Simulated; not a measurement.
# Ga9N8, r2SCAN: a self-consistent calculation at fixed positions

Program: an electronic-structure code (development build), plane waves with its own PAW datasets. The cell is a slab in vacuum. It was generated, and needn't be a real material.

## Input

Lengths are in Å, energies in eV and positions fractional. Keys for the starting density, mixing and convergence are left out.

```yaml
crystal:
  lattice:
    - [9.68824437, 0.0, 0.0]
    - [-4.84412218, 8.39026574, 0.0]
    - [0.0, 0.0, 12.0]
  atoms:
    - { symbol: Ga, position: [0.0096311, 0.00481555, 0.5] }
    - { symbol: Ga, position: [0.0, 0.333333333, 0.5] }
    - { symbol: Ga, position: [0.0, 0.666666667, 0.5] }
    - { symbol: Ga, position: [0.333333333, 0.0, 0.5] }
    - { symbol: Ga, position: [0.333333333, 0.333333333, 0.5] }
    - { symbol: Ga, position: [0.333333333, 0.666666667, 0.5] }
    - { symbol: Ga, position: [0.661851116, 0.00481555, 0.5] }
    - { symbol: Ga, position: [0.666666667, 0.333333333, 0.5] }
    - { symbol: Ga, position: [0.661851116, 0.657035566, 0.5] }
    - { symbol: "N", position: [0.111111111, 0.222222222, 0.5] }
    - { symbol: "N", position: [0.111111111, 0.555555556, 0.5] }
    - { symbol: "N", position: [0.111111111, 0.888888889, 0.5] }
    - { symbol: "N", position: [0.444444444, 0.222222222, 0.5] }
    - { symbol: "N", position: [0.444444444, 0.555555556, 0.5] }
    - { symbol: "N", position: [0.444444444, 0.888888889, 0.5] }
    - { symbol: "N", position: [0.777777778, 0.222222222, 0.5] }
    - { symbol: "N", position: [0.777777778, 0.555555556, 0.5] }
kpoints:
  mp_grid: { grid: [2, 2, 1], shift: [0.0, 0.0, 0.0] }
magnetization:
  spin_polarized: true
  initial_magnetization: 1.0
scf:
  occupations: { method: fermi_dirac }
hamiltonian:
  pseudopotentials: { kind: paw }
  xc: r2scan
basis:
  ecutwfc: 500
total_charge: 2
```

## Result

- Free energy: -37185.9649 eV per cell, -2187.4097 eV per atom (its zero depends on the PAW datasets)
- Energy extrapolated to zero smearing: -37185.8724 eV per cell
- Valence electrons: 155
- k-points at the start of the run: 2
- Spin: collinear
- Total spin moment of the cell: about 0.8 μB

Electrons near each atom are the smooth valence density's integral over a sphere (radii in Å: Ga 1.40, N 1.02). The spheres may overlap, only waves up to 11 Å⁻¹ are summed, and the values aren't ionic charges. The spin moments are the program's own, from other spheres that don't overlap.

| Atom | Electrons | Spin moment, μB |
|---|---|---|
| Ga 1 | 12.45 | 0.01 |
| Ga 2 | 12.80 | 0.00 |
| Ga 3 | 12.80 | 0.00 |
| Ga 4 | 12.79 | 0.00 |
| Ga 5 | 12.79 | 0.00 |
| Ga 6 | 12.80 | 0.00 |
| Ga 7 | 12.45 | 0.01 |
| Ga 8 | 12.79 | 0.00 |
| Ga 9 | 12.45 | 0.01 |
| N 10 | 5.00 | 0.05 |
| N 11 | 4.98 | 0.07 |
| N 12 | 5.00 | 0.05 |
| N 13 | 4.99 | 0.05 |
| N 14 | 5.00 | 0.05 |
| N 15 | 5.00 | 0.05 |
| N 16 | 5.00 | 0.05 |
| N 17 | 5.00 | 0.05 |

Long-wave Fourier components of the smooth valence density, as its integral over the cell times exp(-iG·r), in electrons:

| h k l | d, Å | Re | Im |
|---|---|---|---|
| 0 0 1 | 12.000 | -151 | 0.00 |
| 1 0 0 | 8.390 | -1.51 | -6.00 |
| 1 -1 0 | 8.390 | -4.44 | -4.31 |
| 0 1 0 | 8.390 | -4.44 | -4.31 |
| 1 0 1 | 6.876 | 1.47 | 5.84 |
| 1 0 -1 | 6.876 | 1.47 | 5.84 |
| 1 -1 1 | 6.876 | 4.32 | 4.19 |
| 1 -1 -1 | 6.876 | 4.32 | 4.19 |
| 0 1 1 | 6.876 | 4.32 | 4.19 |
| 0 1 -1 | 6.876 | 4.32 | 4.19 |
| 0 0 2 | 6.000 | 140 | 0.00 |
| 0 1 2 | 4.880 | -3.98 | -3.86 |
| 0 1 -2 | 4.880 | -3.98 | -3.86 |
| 1 0 2 | 4.880 | -1.35 | -5.38 |

This state isn't known to be the ground state.
